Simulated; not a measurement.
# Mg3Tl3Ce3, PBE: a self-consistent calculation at fixed positions

Program: an electronic-structure code (development build), plane waves with its own PAW datasets. The cell is strained, with displaced atoms. It was generated, and needn't be a real material.

## Input

Lengths are in Å, energies in eV and positions fractional. Keys for the starting density, mixing and convergence are left out.

```yaml
crystal:
  lattice:
    - [3.86317, 6.692548, -0.000834]
    - [-3.866436, 6.694434, 0.000426]
    - [-0.000771, -0.000144, 4.727158]
  atoms:
    - { symbol: Mg, position: [0.74541, 0.254931, 0.511393] }
    - { symbol: Mg, position: [0.240999, 0.992283, 0.510699] }
    - { symbol: Mg, position: [0.991005, 0.764153, 0.504771] }
    - { symbol: Tl, position: [0.03195, 0.983881, 0.039668] }
    - { symbol: Tl, position: [0.666155, 0.688143, 0.503009] }
    - { symbol: Tl, position: [0.355088, 0.33718, 0.510385] }
    - { symbol: Ce, position: [0.404464, 0.578627, 0.992592], spin: 1.0 }
    - { symbol: Ce, position: [0.568961, 0.983595, 0.002805], spin: 1.0 }
    - { symbol: Ce, position: [0.986968, 0.455712, 0.03465], spin: 1.0 }
kpoints:
  mp_grid: { grid: [3, 3, 4], shift: [0.0, 0.0, 0.0] }
magnetization:
  spin_polarized: true
scf:
  occupations: { method: fermi_dirac }
hamiltonian:
  pseudopotentials: { kind: paw }
  xc: pbe
basis:
  ecutwfc: 420
```

## Result

- Free energy: -59832.2178 eV per cell, -6648.0242 eV per atom (its zero depends on the PAW datasets)
- Energy extrapolated to zero smearing: -59831.8680 eV per cell
- Valence electrons: 105
- k-points at the start of the run: 19
- Spin: collinear
- Total spin moment of the cell: about 3.0 μB

Electrons near each atom are the smooth valence density's integral over a sphere (radii in Å: Mg 1.40, Tl 1.40, Ce 1.40). The spheres may overlap, only waves up to 11 Å⁻¹ are summed, and the values aren't ionic charges. The spin moments are the program's own, from other spheres that don't overlap.

| Atom | Electrons | Spin moment, μB |
|---|---|---|
| Mg 1 | 8.90 | 0.00 |
| Mg 2 | 8.95 | 0.00 |
| Mg 3 | 8.97 | 0.00 |
| Tl 4 | 11.46 | -0.01 |
| Tl 5 | 11.54 | -0.01 |
| Tl 6 | 11.50 | -0.01 |
| Ce 7 | 9.34 | 0.86 |
| Ce 8 | 9.32 | 0.89 |
| Ce 9 | 9.29 | 0.96 |

Long-wave Fourier components of the smooth valence density, as its integral over the cell times exp(-iG·r), in electrons:

| h k l | d, Å | Re | Im |
|---|---|---|---|
| 0 1 0 | 6.695 | 2.47 | 5.31 |
| 1 1 0 | 6.694 | 2.10 | 1.27 |
| 1 0 0 | 6.692 | 0.64 | -1.51 |
| 0 0 1 | 4.727 | -12.0 | -1.67 |
| 1 2 0 | 3.865 | 11.9 | -10.9 |
| 1 -1 0 | 3.865 | 10.2 | -8.18 |
| 2 1 0 | 3.864 | 11.3 | -3.27 |
| 0 1 1 | 3.862 | 2.99 | 0.86 |
| 1 0 -1 | 3.862 | 4.88 | 0.65 |
| 1 1 -1 | 3.861 | 3.15 | -1.44 |
| 0 1 -1 | 3.861 | 2.29 | 2.87 |
| 1 1 1 | 3.861 | 1.52 | -1.63 |
| 1 0 1 | 3.861 | 5.22 | -7.05 |
| 0 2 0 | 3.348 | 3.87 | 4.96 |

This state isn't known to be the ground state. An open f shell has many self-consistent states, and a run often ends in a higher one.
